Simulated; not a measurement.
# Y2O2Br2, r2SCAN with spin-orbit coupling: a self-consistent calculation at fixed positions

Program: an electronic-structure code (development build), plane waves with its own PAW datasets. The cell is a known structure type with other elements put in, at an estimated volume. It was generated, and needn't be a real material.

## Input

Lengths are in Å, energies in eV and positions fractional. Keys for the starting density, mixing and convergence are left out.

```yaml
crystal:
  lattice:
    - [4.06216, 0.0, 0.0]
    - [0.0, 4.06216, 0.0]
    - [0.0, 0.0, 7.211926]
  atoms:
    - { symbol: "Y", position: [0.0, 0.5, 0.164] }
    - { symbol: "Y", position: [0.5, 0.0, 0.836] }
    - { symbol: O, position: [0.0, 0.0, 0.0] }
    - { symbol: O, position: [0.5, 0.5, 0.0] }
    - { symbol: Br, position: [0.0, 0.5, 0.635] }
    - { symbol: Br, position: [0.5, 0.0, 0.365] }
kpoints:
  mp_grid: { grid: [5, 5, 3], shift: [0.5, 0.5, 0.0] }
magnetization:
  noncollinear: true
  spin_orbit: true
scf:
  occupations: { method: fermi_dirac, width: 0.0267 }
hamiltonian:
  pseudopotentials: { kind: paw_fr }
  xc: r2scan
basis:
  ecutwfc: 500
```

## Result

- Free energy: -14439.6175 eV per cell, -2406.6029 eV per atom (its zero depends on the PAW datasets)
- Energy extrapolated to zero smearing: -14439.6175 eV per cell
- Valence electrons: 48
- k-points at the start of the run: 12
- Spin: spinor wavefunctions, with every site's spin moment under 0.01 μB

Electrons near each atom are the smooth valence density's integral over a sphere (radii in Å: Y 1.40, O 0.95, Br 1.40). The spheres may overlap, only waves up to 11 Å⁻¹ are summed, and the values aren't ionic charges.

| Atom | Electrons |
|---|---|
| Y 1 | 8.73 |
| Y 2 | 8.73 |
| O 3 | 5.72 |
| O 4 | 5.72 |
| Br 5 | 6.16 |
| Br 6 | 6.16 |

Long-wave Fourier components of the smooth valence density, as its integral over the cell times exp(-iG·r), in electrons:

| h k l | d, Å | Re | Im |
|---|---|---|---|
| 0 0 1 | 7.212 | 13.2 | 0.00 |
| 0 0 2 | 3.606 | 3.44 | 0.00 |
| 0 1 1 | 3.539 | 0.00 | 4.81 |
| 0 1 -1 | 3.539 | 0.00 | -4.81 |
| 1 0 1 | 3.539 | 0.00 | -4.81 |
| 1 0 -1 | 3.539 | 0.00 | 4.81 |
| 1 1 0 | 2.872 | -6.26 | 0.00 |
| 1 -1 0 | 2.872 | -6.26 | 0.00 |
| 0 1 2 | 2.697 | 0.00 | 12.8 |
| 0 1 -2 | 2.697 | 0.00 | -12.8 |
| 1 0 2 | 2.697 | 0.00 | -12.8 |
| 1 0 -2 | 2.697 | 0.00 | 12.8 |
| 1 1 1 | 2.668 | 6.75 | 0.00 |
| 1 1 -1 | 2.668 | 6.75 | 0.00 |

This state isn't known to be the ground state.
